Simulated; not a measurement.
# Zr2Ir4, a composed functional: a self-consistent calculation at fixed positions

Program: an electronic-structure code (development build), plane waves with its own PAW datasets. The cell matches entry 1522490 of the Crystallography Open Database, at 1.015 times its volume per atom.

## Input

Lengths are in Å, energies in eV and positions fractional. Keys for the starting density, mixing and convergence are left out.

```yaml
crystal:
  lattice:
    - [0.0, 3.69774185, 3.69774185]
    - [3.69774185, 0.0, 3.69774185]
    - [3.69774185, 3.69774185, 0.0]
  atoms:
    - { symbol: Zr, position: [0.0, 0.0, 0.0] }
    - { symbol: Zr, position: [0.25, 0.25, 0.25] }
    - { symbol: Ir, position: [0.625, 0.625, 0.625] }
    - { symbol: Ir, position: [0.125, 0.625, 0.625] }
    - { symbol: Ir, position: [0.625, 0.625, 0.125] }
    - { symbol: Ir, position: [0.625, 0.125, 0.625] }
kpoints:
  mp_grid: { grid: [4, 4, 4], shift: [0.0, 0.0, 0.0] }
magnetization:
  spin_polarized: false
scf:
  occupations: { method: fermi_dirac }
  lower_state_search: "off"
hamiltonian:
  pseudopotentials: { kind: paw }
  xc:
    exchange: { pbe: { weight: 1.0, kappa: 0.486, mu: 0.2788 } }
    correlation: pbesol
basis:
  ecutwfc: 420
```

## Result

- Free energy: -56494.7763 eV per cell, -9415.7960 eV per atom (its zero depends on the PAW datasets)
- Energy extrapolated to zero smearing: -56494.6762 eV per cell
- Valence electrons: 92
- k-points at the start of the run: 8
- Spin: not polarised

Electrons near each atom are the smooth valence density's integral over a sphere (radii in Å: Zr 1.40, Ir 1.40). The spheres may overlap, only waves up to 11 Å⁻¹ are summed, and the values aren't ionic charges.

| Atom | Electrons |
|---|---|
| Zr 1 | 10.01 |
| Zr 2 | 10.01 |
| Ir 3 | 16.28 |
| Ir 4 | 16.28 |
| Ir 5 | 16.28 |
| Ir 6 | 16.28 |

Long-wave Fourier components of the smooth valence density, as its integral over the cell times exp(-iG·r), in electrons:

| h k l | d, Å | Re | Im |
|---|---|---|---|
| 0 0 1 | 4.270 | -10.1 | 10.1 |
| 0 1 0 | 4.270 | -10.1 | 10.1 |
| 1 0 0 | 4.270 | -10.1 | 10.1 |
| 1 1 1 | 4.270 | -10.1 | -10.1 |
| 0 1 -1 | 2.615 | 9.74 | 0.00 |
| 1 0 -1 | 2.615 | 9.74 | 0.00 |
| 1 1 2 | 2.615 | 9.74 | 0.00 |
| 1 2 1 | 2.615 | 9.74 | 0.00 |
| 1 -1 0 | 2.615 | 9.74 | 0.00 |
| 2 1 1 | 2.615 | 9.74 | 0.00 |
| 0 1 2 | 2.230 | 13.6 | 13.6 |
| 0 2 1 | 2.230 | 13.6 | 13.6 |
| 1 0 2 | 2.230 | 13.6 | 13.6 |
| 1 1 -1 | 2.230 | 13.6 | -13.6 |

This state isn't known to be the ground state.
